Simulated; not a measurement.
# Mg3Pt2Si2, RPBE: a self-consistent calculation at fixed positions

Program: an electronic-structure code (development build), plane waves with its own PAW datasets. The cell is a crystal's, with a point defect. It was generated, and needn't be a real material.

## Input

Lengths are in Å, energies in eV and positions fractional. Keys for the starting density, mixing and convergence are left out.

```yaml
crystal:
  lattice:
    - [2.153901, 3.738301, -0.002037]
    - [-2.14042, 3.730518, 0.006204]
    - [-0.016548, 0.00483, 8.671787]
  atoms:
    - { symbol: Mg, position: [0.393876, 0.216287, 0.581087] }
    - { symbol: Mg, position: [0.688252, 0.686821, 0.121068] }
    - { symbol: Mg, position: [0.673071, 0.699019, 0.400544] }
    - { symbol: Pt, position: [0.370161, 0.328185, 0.203423] }
    - { symbol: Pt, position: [0.634607, 0.681173, 0.76322] }
    - { symbol: Si, position: [0.013841, 0.044824, 0.263273] }
    - { symbol: Si, position: [0.020381, 0.952795, 0.766401] }
kpoints:
  mp_grid: { grid: [5, 5, 2], shift: [0.0, 0.0, 0.5] }
magnetization:
  spin_polarized: false
scf:
  occupations: { method: fermi_dirac, width: 0.0434 }
  lower_state_search: "off"
hamiltonian:
  pseudopotentials: { kind: paw }
  xc: rpbe
basis:
  ecutwfc: 420
```

## Result

- Free energy: -32132.1153 eV per cell, -4590.3022 eV per atom (its zero depends on the PAW datasets)
- Energy extrapolated to zero smearing: -32132.1022 eV per cell
- Valence electrons: 74
- k-points at the start of the run: 25
- Spin: not polarised

Electrons near each atom are the smooth valence density's integral over a sphere (radii in Å: Mg 1.40, Pt 1.40, Si 1.40). The spheres may overlap, only waves up to 11 Å⁻¹ are summed, and the values aren't ionic charges.

| Atom | Electrons |
|---|---|
| Mg 1 | 9.00 |
| Mg 2 | 9.30 |
| Mg 3 | 9.10 |
| Pt 4 | 17.19 |
| Pt 5 | 17.08 |
| Si 6 | 3.50 |
| Si 7 | 3.33 |

Long-wave Fourier components of the smooth valence density, as its integral over the cell times exp(-iG·r), in electrons:

| h k l | d, Å | Re | Im |
|---|---|---|---|
| 0 0 1 | 8.672 | -2.64 | -6.74 |
| 0 0 2 | 4.336 | -22.5 | -12.0 |
| 1 1 0 | 3.734 | -22.8 | -6.02 |
| 1 0 0 | 3.729 | -26.6 | 9.06 |
| 0 1 0 | 3.717 | -11.9 | 7.24 |
| 1 1 1 | 3.431 | 16.1 | 1.68 |
| 1 0 -1 | 3.429 | 9.30 | 0.83 |
| 1 1 -1 | 3.429 | -8.34 | -3.83 |
| 1 0 1 | 3.422 | -3.71 | 2.77 |
| 0 1 1 | 3.421 | -13.3 | 7.94 |
| 0 1 -1 | 3.412 | 5.90 | -1.10 |
| 0 0 3 | 2.891 | -13.3 | -8.26 |
| 1 1 2 | 2.831 | 11.2 | 8.14 |
| 1 0 -2 | 2.831 | 15.3 | -8.43 |

This state isn't known to be the ground state.
